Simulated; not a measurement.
# Re2O4, PBE +U with spin-orbit coupling: a self-consistent calculation at fixed positions

Program: an electronic-structure code (development build), plane waves with its own PAW datasets. The cell is a known structure type with other elements put in, at an estimated volume. It was generated, and needn't be a real material.

## Input

Lengths are in Å, energies in eV and positions fractional. Keys for the starting density, mixing and convergence are left out.

```yaml
crystal:
  lattice:
    - [4.57858491, 0.0, 0.0]
    - [0.0, 4.57858491, 0.0]
    - [0.0, 0.0, 3.00974047]
  atoms:
    - { symbol: Re, position: [0.0, 0.0, 0.0] }
    - { symbol: Re, position: [0.5, 0.5, 0.5] }
    - { symbol: O, position: [0.304, 0.304, 0.0] }
    - { symbol: O, position: [0.696, 0.696, 0.0] }
    - { symbol: O, position: [0.804, 0.196, 0.5] }
    - { symbol: O, position: [0.196, 0.804, 0.5] }
kpoints:
  mp_grid: { grid: [4, 4, 6], shift: [0.0, 0.0, 0.0] }
magnetization:
  noncollinear: true
  spin_orbit: true
scf:
  occupations: { method: fermi_dirac }
hamiltonian:
  pseudopotentials: { kind: paw_fr }
  xc: pbe
  hubbard:
    projectors: all-electron-ortho-atomic
    sites: [{ species: Re, l: d, u_eff: 3.03 }]
basis:
  ecutwfc: 420
```

## Result

- Free energy: -24050.3140 eV per cell, -4008.3857 eV per atom (its zero depends on the PAW datasets)
- Energy extrapolated to zero smearing: -24050.2496 eV per cell
- Valence electrons: 54
- k-points at the start of the run: 24
- Spin: spinor wavefunctions, with every site's spin moment under 0.01 μB

Electrons near each atom are the smooth valence density's integral over a sphere (radii in Å: Re 1.40, O 0.95). The spheres may overlap, only waves up to 11 Å⁻¹ are summed, and the values aren't ionic charges.

| Atom | Electrons |
|---|---|
| Re 1 | 14.46 |
| Re 2 | 14.46 |
| O 3 | 5.88 |
| O 4 | 5.88 |
| O 5 | 5.88 |
| O 6 | 5.88 |

Eigenvalues of the Hubbard occupation matrices (spin and orbital together):

- Re 1 5d: 0.28 0.28 0.34 0.34 0.36 0.36 0.70 0.70 0.89 0.89
- Re 2 5d: 0.28 0.28 0.34 0.34 0.36 0.36 0.70 0.70 0.89 0.89

Long-wave Fourier components of the smooth valence density, as its integral over the cell times exp(-iG·r), in electrons:

| h k l | d, Å | Re | Im |
|---|---|---|---|
| 1 1 0 | 3.237 | 19.5 | 0.00 |
| 1 -1 0 | 3.237 | 19.5 | 0.00 |
| 0 1 1 | 2.515 | 8.09 | 0.00 |
| 0 1 -1 | 2.515 | 8.09 | 0.00 |
| 1 0 1 | 2.515 | 8.09 | 0.00 |
| 1 0 -1 | 2.515 | 8.09 | 0.00 |
| 0 2 0 | 2.289 | 0.56 | 0.00 |
| 2 0 0 | 2.289 | 0.56 | 0.00 |
| 1 1 1 | 2.204 | -12.1 | 0.00 |
| 1 1 -1 | 2.204 | -12.1 | 0.00 |
| 1 -1 1 | 2.204 | 12.1 | 0.00 |
| 1 -1 -1 | 2.204 | 12.1 | 0.00 |
| 1 2 0 | 2.048 | 7.50 | 0.00 |
| 1 -2 0 | 2.048 | -7.50 | 0.00 |

A later search on this cell and these settings reached a lower state, so the state above isn't the ground state.
